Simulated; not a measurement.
# ONiF6, revPBE: a self-consistent calculation at fixed positions

Program: an electronic-structure code (development build), plane waves with its own PAW datasets. The cell is a known structure type with other elements put in, at an estimated volume. It was generated, and needn't be a real material.

## Input

Lengths are in Å, energies in eV and positions fractional. Keys for the starting density, mixing and convergence are left out.

```yaml
crystal:
  lattice:
    - [3.29374099, 1.90164456, 2.06608021]
    - [-3.29374099, 1.90164456, 2.06608021]
    - [0.0, -3.80328811, 2.06608021]
  atoms:
    - { symbol: O, position: [0.5, 0.5, 0.5] }
    - { symbol: Ni, position: [0.0, 0.0, 0.0] }
    - { symbol: F, position: [0.276, 0.916, 0.276] }
    - { symbol: F, position: [0.276, 0.276, 0.916] }
    - { symbol: F, position: [0.916, 0.276, 0.276] }
    - { symbol: F, position: [0.724, 0.084, 0.724] }
    - { symbol: F, position: [0.084, 0.724, 0.724] }
    - { symbol: F, position: [0.724, 0.724, 0.084] }
kpoints:
  mp_grid: { grid: [4, 4, 4], shift: [0.0, 0.0, 0.0] }
magnetization:
  spin_polarized: false
scf:
  occupations: { method: fermi_dirac }
  lower_state_search: "off"
hamiltonian:
  pseudopotentials: { kind: paw }
  xc: revpbe
basis:
  ecutwfc: 420
```

## Result

- Free energy: -11253.1432 eV per cell, -1406.6429 eV per atom (its zero depends on the PAW datasets)
- Energy extrapolated to zero smearing: -11252.9503 eV per cell
- Valence electrons: 66
- k-points at the start of the run: 13
- Spin: not polarised

Electrons near each atom are the smooth valence density's integral over a sphere (radii in Å: O 0.95, Ni 1.38, F 0.96). The spheres may overlap, only waves up to 11 Å⁻¹ are summed, and the values aren't ionic charges.

| Atom | Electrons |
|---|---|
| O 1 | 4.97 |
| Ni 2 | 21.88 |
| F 3 | 6.66 |
| F 4 | 6.66 |
| F 5 | 6.66 |
| F 6 | 6.66 |
| F 7 | 6.66 |
| F 8 | 6.66 |

Long-wave Fourier components of the smooth valence density, as its integral over the cell times exp(-iG·r), in electrons:

| h k l | d, Å | Re | Im |
|---|---|---|---|
| 0 1 0 | 4.198 | 16.7 | 0.00 |
| 1 0 0 | 4.198 | 16.7 | 0.00 |
| 0 0 1 | 4.198 | 16.7 | 0.00 |
| 1 -1 0 | 3.294 | 15.0 | 0.00 |
| 0 1 -1 | 3.294 | 15.0 | 0.00 |
| 1 0 -1 | 3.294 | 15.0 | 0.00 |
| 0 1 1 | 2.723 | 14.0 | 0.00 |
| 1 0 1 | 2.723 | 14.0 | 0.00 |
| 1 1 0 | 2.723 | 14.0 | 0.00 |
| 1 1 -1 | 2.591 | 19.0 | 0.00 |
| 1 -1 1 | 2.591 | 19.0 | 0.00 |
| 1 -1 -1 | 2.591 | 19.0 | 0.00 |
| 0 2 0 | 2.099 | 2.05 | 0.00 |
| 2 0 0 | 2.099 | 2.05 | 0.00 |

This state isn't known to be the ground state.
